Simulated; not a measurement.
# RhF3, r2SCAN: a self-consistent calculation at fixed positions

Program: an electronic-structure code (development build), plane waves with its own PAW datasets. The cell is a known structure type with other elements put in, at an estimated volume. It was generated, and needn't be a real material.

## Input

Lengths are in Å, energies in eV and positions fractional. Keys for the starting density, mixing and convergence are left out.

```yaml
crystal:
  lattice:
    - [3.88638044, 0.0, 0.0]
    - [0.0, 3.88638044, 0.0]
    - [0.0, 0.0, 3.88638044]
  atoms:
    - { symbol: Rh, position: [0.0, 0.0, 0.0], spin: -0.2 }
    - { symbol: F, position: [0.5, 0.0, 0.0] }
    - { symbol: F, position: [0.0, 0.5, 0.0] }
    - { symbol: F, position: [0.0, 0.0, 0.5] }
kpoints:
  mp_grid: { grid: [5, 5, 5], shift: [0.0, 0.0, 0.0] }
magnetization:
  spin_polarized: true
scf:
  occupations: { method: fermi_dirac, width: 0.0247 }
  lower_state_search: "off"
hamiltonian:
  pseudopotentials: { kind: paw }
  xc: r2scan
basis:
  ecutwfc: 500
```

## Result

- Free energy: -8842.1628 eV per cell, -2210.5407 eV per atom (its zero depends on the PAW datasets)
- Valence electrons: 38
- Spin: collinear
- Total spin moment of the cell: about -0.2 μB

Electrons near each atom are the smooth valence density's integral over a sphere (radii in Å: Rh 1.40, F 0.96). The spheres may overlap, only waves up to 11 Å⁻¹ are summed, and the values aren't ionic charges. The spin moments are the program's own, from other spheres that don't overlap.

| Atom | Electrons | Spin moment, μB |
|---|---|---|
| Rh 1 | 16.73 | -0.14 |
| F 2 | 6.79 | -0.02 |
| F 3 | 6.79 | -0.02 |
| F 4 | 6.79 | -0.02 |

Long-wave Fourier components of the smooth valence density, as the integral over the cell of the density times exp(-iG·r), in electrons:

| h k l | d, Å | Re | Im |
|---|---|---|---|
| 0 0 1 | 3.886 | 18.4 | 0.00 |
| 0 1 0 | 3.886 | 18.4 | 0.00 |
| 1 0 0 | 3.886 | 18.4 | 0.00 |
| 0 1 1 | 2.748 | 4.51 | 0.00 |
| 0 1 -1 | 2.748 | 4.51 | 0.00 |
| 1 0 1 | 2.748 | 4.51 | 0.00 |
| 1 0 -1 | 2.748 | 4.51 | 0.00 |
| 1 1 0 | 2.748 | 4.51 | 0.00 |
| 1 -1 0 | 2.748 | 4.51 | 0.00 |
| 1 1 1 | 2.244 | -5.48 | 0.00 |
| 1 1 -1 | 2.244 | -5.48 | 0.00 |
| 1 -1 1 | 2.244 | -5.48 | 0.00 |
| 1 -1 -1 | 2.244 | -5.48 | 0.00 |
| 0 0 2 | 1.943 | 18.0 | 0.00 |

This state isn't known to be the ground state.
